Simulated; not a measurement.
# AgTa4Se8, a composed functional: a self-consistent calculation at fixed positions

Program: an electronic-structure code (development build), plane waves with its own PAW datasets. The cell is a known structure type with other elements put in, at an estimated volume. It was generated, and needn't be a real material.

## Input

Lengths are in Å, energies in eV and positions fractional. Keys for the starting density, mixing and convergence are left out.

```yaml
crystal:
  lattice:
    - [0.0, 5.110574, 5.110574]
    - [5.110574, 0.0, 5.110574]
    - [5.110574, 5.110574, 0.0]
  atoms:
    - { symbol: Ag, position: [0.0, 0.0, 0.0] }
    - { symbol: Ta, position: [0.6034, 0.6034, 0.6034] }
    - { symbol: Ta, position: [0.1898, 0.6034, 0.6034] }
    - { symbol: Ta, position: [0.6034, 0.6034, 0.1898] }
    - { symbol: Ta, position: [0.6034, 0.1898, 0.6034] }
    - { symbol: Se, position: [0.3678, 0.3678, 0.3678] }
    - { symbol: Se, position: [0.8966, 0.3678, 0.3678] }
    - { symbol: Se, position: [0.3678, 0.3678, 0.8966] }
    - { symbol: Se, position: [0.3678, 0.8966, 0.3678] }
    - { symbol: Se, position: [0.8637, 0.8637, 0.8637] }
    - { symbol: Se, position: [0.4089, 0.8637, 0.8637] }
    - { symbol: Se, position: [0.8637, 0.8637, 0.4089] }
    - { symbol: Se, position: [0.8637, 0.4089, 0.8637] }
kpoints:
  mp_grid: { grid: [3, 3, 3], shift: [0.0, 0.0, 0.0] }
magnetization:
  spin_polarized: false
scf:
  occupations: { method: fermi_dirac }
  lower_state_search: "off"
hamiltonian:
  pseudopotentials: { kind: paw }
  xc: { exchange: rpbe, correlation: lyp }
basis:
  ecutwfc: 420
```

## Result

- Free energy: -91130.5205 eV per cell, -7010.0400 eV per atom (its zero depends on the PAW datasets)
- Energy extrapolated to zero smearing: -91130.4012 eV per cell
- Valence electrons: 199
- k-points at the start of the run: 4
- Spin: not polarised

Electrons near each atom are the smooth valence density's integral over a sphere (radii in Å: Ag 1.40, Ta 1.40, Se 1.40). The spheres may overlap, only waves up to 11 Å⁻¹ are summed, and the values aren't ionic charges.

| Atom | Electrons |
|---|---|
| Ag 1 | 18.46 |
| Ta 2 | 11.48 |
| Ta 3 | 11.48 |
| Ta 4 | 11.48 |
| Ta 5 | 11.48 |
| Se 6 | 15.44 |
| Se 7 | 15.44 |
| Se 8 | 15.44 |
| Se 9 | 15.44 |
| Se 10 | 15.28 |
| Se 11 | 15.28 |
| Se 12 | 15.28 |
| Se 13 | 15.28 |

Long-wave Fourier components of the smooth valence density, as its integral over the cell times exp(-iG·r), in electrons:

| h k l | d, Å | Re | Im |
|---|---|---|---|
| 0 0 1 | 5.901 | -6.04 | 11.1 |
| 0 1 0 | 5.901 | -6.04 | 11.1 |
| 1 0 0 | 5.901 | -6.04 | 11.1 |
| 1 1 1 | 5.901 | -6.04 | -11.1 |
| 0 1 1 | 5.111 | 14.3 | 0.00 |
| 1 0 1 | 5.111 | 14.3 | 0.00 |
| 1 1 0 | 5.111 | 14.3 | 0.00 |
| 1 2 1 | 3.614 | 17.8 | 0.00 |
| 2 1 1 | 3.614 | 17.8 | 0.00 |
| 0 1 -1 | 3.614 | 17.8 | 0.00 |
| 1 0 -1 | 3.614 | 17.8 | 0.00 |
| 1 1 2 | 3.614 | 17.8 | 0.00 |
| 1 -1 0 | 3.614 | 17.8 | 0.00 |
| 0 1 2 | 3.082 | 19.2 | 8.27 |

This state isn't known to be the ground state.
